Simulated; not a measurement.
# Zn4O4H4F4Co, PBE: a self-consistent calculation at fixed positions

Program: an electronic-structure code (development build), plane waves with its own PAW datasets. The cell is a crystal's, with a point defect. It was generated, and needn't be a real material.

## Input

Lengths are in Å, energies in eV and positions fractional. Keys for the starting density, mixing and convergence are left out.

```yaml
crystal:
  lattice:
    - [10.356566, -0.196268, 0.12142]
    - [-0.059727, 3.124732, 0.036265]
    - [0.055991, 0.054953, 4.820268]
  atoms:
    - { symbol: Zn, position: [0.143129, 0.776518, 0.541275] }
    - { symbol: Zn, position: [0.365664, 0.252273, 0.034865] }
    - { symbol: Zn, position: [0.643174, 0.762663, 0.965583] }
    - { symbol: Zn, position: [0.852141, 0.229626, 0.479481] }
    - { symbol: O, position: [0.445289, 0.766789, 0.769523] }
    - { symbol: O, position: [0.055869, 0.234838, 0.277488] }
    - { symbol: O, position: [0.948068, 0.754486, 0.695651] }
    - { symbol: O, position: [0.556857, 0.286589, 0.186407] }
    - { symbol: H, position: [0.93904, 0.78435, 0.918717] }
    - { symbol: H, position: [0.569063, 0.220507, 0.395907] }
    - { symbol: H, position: [0.448125, 0.769367, 0.592825] }
    - { symbol: H, position: [0.059343, 0.225895, 0.10867] }
    - { symbol: F, position: [0.195077, 0.251575, 0.764204] }
    - { symbol: F, position: [0.30642, 0.745161, 0.274446] }
    - { symbol: F, position: [0.713945, 0.217918, 0.729352] }
    - { symbol: F, position: [0.797784, 0.752462, 0.20904] }
    - { symbol: Co, position: [0.428742, 0.21287, 0.505549] }
kpoints:
  mp_grid: { grid: [2, 6, 4], shift: [0.5, 0.5, 0.0] }
magnetization:
  spin_polarized: false
scf:
  occupations: { method: fermi_dirac }
  lower_state_search: "off"
hamiltonian:
  pseudopotentials: { kind: paw }
  xc: pbe
basis:
  ecutwfc: 420
```

## Result

- Free energy: -23963.2917 eV per cell, -1409.6054 eV per atom (its zero depends on the PAW datasets)
- Energy extrapolated to zero smearing: -23963.2056 eV per cell
- Valence electrons: 121
- k-points at the start of the run: 24
- Spin: not polarised

Electrons near each atom are the smooth valence density's integral over a sphere (radii in Å: Zn 1.40, O 0.95, H 0.66, F 0.96, Co 1.39). The spheres may overlap, only waves up to 11 Å⁻¹ are summed, and the values aren't ionic charges.

| Atom | Electrons |
|---|---|
| Zn 1 | 11.49 |
| Zn 2 | 11.59 |
| Zn 3 | 11.62 |
| Zn 4 | 11.57 |
| O 5 | 6.02 |
| O 6 | 5.97 |
| O 7 | 5.76 |
| O 8 | 5.85 |
| H 9 | 0.79 |
| H 10 | 0.99 |
| H 11 | 1.56 |
| H 12 | 1.55 |
| F 13 | 6.74 |
| F 14 | 6.75 |
| F 15 | 6.77 |
| F 16 | 6.73 |
| Co 17 | 17.52 |

Long-wave Fourier components of the smooth valence density, as its integral over the cell times exp(-iG·r), in electrons:

| h k l | d, Å | Re | Im |
|---|---|---|---|
| 1 0 0 | 10.349 | -15.1 | -6.14 |
| 2 0 0 | 5.174 | -0.93 | 12.3 |
| 0 0 1 | 4.818 | -14.7 | 1.91 |
| 1 0 1 | 4.409 | -12.9 | 8.51 |
| 1 0 -1 | 4.329 | -12.4 | 6.73 |
| 2 0 1 | 3.569 | -0.42 | -12.1 |
| 2 0 -1 | 3.485 | -14.5 | -10.9 |
| 3 0 0 | 3.450 | -4.68 | -17.5 |
| 0 1 0 | 3.122 | 7.45 | -12.6 |
| 1 -1 0 | 3.022 | 4.42 | -10.8 |
| 1 1 0 | 2.958 | -5.65 | 10.4 |
| 3 0 1 | 2.837 | 27.7 | 8.48 |
| 3 0 -1 | 2.773 | 26.1 | 14.2 |
| 2 -1 0 | 2.720 | -15.9 | 8.45 |

This state isn't known to be the ground state.
